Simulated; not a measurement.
# TbO3Ta, r2SCAN0: a self-consistent calculation at fixed positions

Program: an electronic-structure code (development build), plane waves with its own PAW datasets. The cell is a known structure type with other elements put in, at an estimated volume. It was generated, and needn't be a real material.

## Input

Lengths are in Å, energies in eV and positions fractional. Keys for the starting density, mixing and convergence are left out.

```yaml
crystal:
  lattice:
    - [3.84048006, 0.0, 0.0]
    - [0.0, 3.84048006, 0.0]
    - [0.0, 0.0, 3.84048006]
  atoms:
    - { symbol: Tb, position: [0.5, 0.5, 0.5], spin: 6.0 }
    - { symbol: O, position: [0.5, 0.0, 0.0] }
    - { symbol: O, position: [0.0, 0.5, 0.0] }
    - { symbol: O, position: [0.0, 0.0, 0.5] }
    - { symbol: Ta, position: [0.0, 0.0, 0.0] }
kpoints:
  mp_grid: { grid: [3, 3, 3], shift: [0, 0, 0] }
magnetization:
  spin_polarized: true
scf:
  occupations: { method: fermi_dirac }
hamiltonian:
  pseudopotentials: { kind: paw }
  xc: r2scan0
basis:
  ecutwfc: 500
```

## Result

The hybrid ran on the mesh above. Its free energy and density were then corrected to a 5×5×5 mesh, by adding the change that an r2SCAN run showed between the two meshes.

- Free energy: -21603.5498 eV per cell, -4320.7100 eV per atom (its zero depends on the PAW datasets)
- Valence electrons: 50
- Spin: collinear
- Total spin moment of the cell: about 5.4 μB

Electrons near each atom are the smooth valence density's integral over a sphere (radii in Å: Tb 1.40, O 0.95, Ta 1.40). The spheres may overlap, only waves up to 11 Å⁻¹ are summed, and the values aren't ionic charges. The spin moments are the program's own, from other spheres that don't overlap.

| Atom | Electrons | Spin moment, μB |
|---|---|---|
| Tb 1 | 16.92 | 5.11 |
| O 2 | 5.95 | -0.02 |
| O 3 | 5.95 | -0.02 |
| O 4 | 5.96 | -0.04 |
| Ta 5 | 12.74 | -0.10 |

Long-wave Fourier components of the smooth valence density, as its integral over the cell times exp(-iG·r), in electrons:

| h k l | d, Å | Re | Im |
|---|---|---|---|
| 0 0 1 | 3.841 | -0.38 | 0.00 |
| 0 1 0 | 3.841 | -0.35 | 0.00 |
| 1 0 0 | 3.841 | -0.38 | 0.00 |
| 0 1 1 | 2.716 | 12.5 | 0.00 |
| 0 1 -1 | 2.716 | 12.4 | 0.00 |
| 1 0 1 | 2.716 | 12.4 | 0.00 |
| 1 0 -1 | 2.716 | 12.4 | 0.00 |
| 1 1 0 | 2.716 | 12.4 | 0.00 |
| 1 -1 0 | 2.716 | 12.5 | 0.00 |
| 1 1 1 | 2.217 | -15.2 | 0.00 |
| 1 1 -1 | 2.217 | -15.2 | 0.00 |
| 1 -1 1 | 2.217 | -15.2 | 0.00 |
| 1 -1 -1 | 2.217 | -15.2 | 0.00 |
| 0 0 2 | 1.920 | 19.3 | 0.00 |

A later search on this cell and these settings reached a lower state, so the state above isn't the ground state. A hybrid can settle in a wrong state on a partly filled d or f shell, so these values are doubtful.
